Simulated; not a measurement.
# Sr2Co2S4, a composed functional: a self-consistent calculation at fixed positions

Program: an electronic-structure code (development build), plane waves with its own PAW datasets. The cell is a known structure type with other elements put in, at an estimated volume. It was generated, and needn't be a real material.

## Input

Lengths are in Å, energies in eV and positions fractional. Keys for the starting density, mixing and convergence are left out.

```yaml
crystal:
  lattice:
    - [4.448876, 0.0, 0.0]
    - [0.0, 4.448876, 0.0]
    - [0.0, 0.0, 8.708812]
  atoms:
    - { symbol: Sr, position: [0.25, 0.25, 0.6975] }
    - { symbol: Sr, position: [0.75, 0.75, 0.3025] }
    - { symbol: Co, position: [0.25, 0.25, 0.0933] }
    - { symbol: Co, position: [0.75, 0.75, 0.9067] }
    - { symbol: S, position: [0.25, 0.25, 0.3488] }
    - { symbol: S, position: [0.75, 0.75, 0.6512] }
    - { symbol: S, position: [0.75, 0.25, 0.0] }
    - { symbol: S, position: [0.25, 0.75, 0.0] }
kpoints:
  mp_grid: { grid: [4, 4, 2], shift: [0.0, 0.0, 0.0] }
magnetization:
  spin_polarized: false
scf:
  occupations: { method: fermi_dirac, width: 0.0107 }
  lower_state_search: "off"
hamiltonian:
  pseudopotentials: { kind: paw }
  xc: { exchange: pbe, correlation: lyp }
basis:
  ecutwfc: 420
```

## Result

- Free energy: -20961.8295 eV per cell, -2620.2287 eV per atom (its zero depends on the PAW datasets)
- Energy extrapolated to zero smearing: -20961.8282 eV per cell
- Valence electrons: 78
- k-points at the start of the run: 12
- Spin: not polarised

Electrons near each atom are the smooth valence density's integral over a sphere (radii in Å: Sr 1.40, Co 1.39, S 1.32). The spheres may overlap, only waves up to 11 Å⁻¹ are summed, and the values aren't ionic charges.

| Atom | Electrons |
|---|---|
| Sr 1 | 7.97 |
| Sr 2 | 7.97 |
| Co 3 | 16.81 |
| Co 4 | 16.81 |
| S 5 | 5.38 |
| S 6 | 5.38 |
| S 7 | 5.41 |
| S 8 | 5.41 |

Long-wave Fourier components of the smooth valence density, as its integral over the cell times exp(-iG·r), in electrons:

| h k l | d, Å | Re | Im |
|---|---|---|---|
| 0 0 1 | 8.709 | 25.9 | 0.00 |
| 0 0 2 | 4.354 | 6.51 | 0.00 |
| 0 1 1 | 3.962 | -10.5 | 0.00 |
| 0 1 -1 | 3.962 | 10.5 | 0.00 |
| 1 0 1 | 3.962 | -10.5 | 0.00 |
| 1 0 -1 | 3.962 | 10.5 | 0.00 |
| 1 1 0 | 3.146 | -35.6 | 0.00 |
| 1 -1 0 | 3.146 | 35.6 | 0.00 |
| 0 1 2 | 3.112 | -24.1 | 0.00 |
| 0 1 -2 | 3.112 | 24.1 | 0.00 |
| 1 0 2 | 3.112 | -24.1 | 0.00 |
| 1 0 -2 | 3.112 | 24.1 | 0.00 |
| 1 1 1 | 2.959 | -9.74 | 0.00 |
| 1 1 -1 | 2.959 | -9.74 | 0.00 |

This state isn't known to be the ground state.
